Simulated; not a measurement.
# RbIO3, HSE06: a self-consistent calculation at fixed positions

Program: an electronic-structure code (development build), plane waves with its own PAW datasets. The cell is strained, with displaced atoms. It was generated, and needn't be a real material.

## Input

Lengths are in Å, energies in eV and positions fractional. Keys for the starting density, mixing and convergence are left out.

```yaml
crystal:
  lattice:
    - [4.622431, -0.06894, 0.022848]
    - [-0.06894, 4.698073, 0.023857]
    - [0.022848, 0.023857, 4.669141]
  atoms:
    - { symbol: Rb, position: [0.98272, 9.1e-05, 0.996243] }
    - { symbol: I, position: [0.482658, 0.50166, 0.468477] }
    - { symbol: O, position: [0.515724, 0.511419, 0.946489] }
    - { symbol: O, position: [0.011157, 0.499084, 0.514012] }
    - { symbol: O, position: [0.521545, 0.947749, 0.485804] }
kpoints:
  mp_grid: { grid: [2, 2, 2], shift: [0, 0, 0] }
magnetization:
  spin_polarized: false
scf:
  occupations: { method: fermi_dirac }
hamiltonian:
  pseudopotentials: { kind: paw }
  xc: hse06
basis:
  ecutwfc: 420
```

## Result

The hybrid ran on the mesh above. Its free energy and density were then corrected to a 4×4×4 mesh, by adding the change that a PBE run showed between the two meshes.

- Free energy: -12482.0248 eV per cell, -2496.4050 eV per atom (its zero depends on the PAW datasets)
- Valence electrons: 44
- k-points at the start of the run: 8
- Spin: not polarised

Electrons near each atom are the smooth valence density's integral over a sphere (radii in Å: Rb 1.40, I 1.40, O 0.95). The spheres may overlap, only waves up to 11 Å⁻¹ are summed, and the values aren't ionic charges.

| Atom | Electrons |
|---|---|
| Rb 1 | 7.45 |
| I 2 | 14.61 |
| O 3 | 5.47 |
| O 4 | 5.48 |
| O 5 | 5.49 |

Long-wave Fourier components of the smooth valence density, as the integral over the cell of the density times exp(-iG·r), in electrons:

| h k l | d, Å | Re | Im |
|---|---|---|---|
| 0 1 0 | 4.696 | -12.3 | 2.27 |
| 0 0 1 | 4.669 | -12.0 | -0.56 |
| 1 0 0 | 4.621 | -11.8 | 0.16 |
| 1 -1 0 | 3.344 | 10.9 | 4.19 |
| 0 1 1 | 3.328 | 10.8 | -1.53 |
| 1 0 1 | 3.301 | 10.0 | 3.23 |
| 0 1 -1 | 3.294 | 10.7 | -1.09 |
| 1 0 -1 | 3.268 | 10.5 | 0.34 |
| 1 1 0 | 3.246 | 10.2 | 0.14 |
| 1 -1 -1 | 2.719 | 6.20 | -2.62 |
| 1 -1 1 | 2.718 | 6.87 | -3.30 |
| 1 1 1 | 2.683 | 7.04 | -0.96 |
| 1 1 -1 | 2.647 | 6.28 | -0.28 |
| 0 2 0 | 2.348 | 20.6 | 1.77 |

This state isn't known to be the ground state.
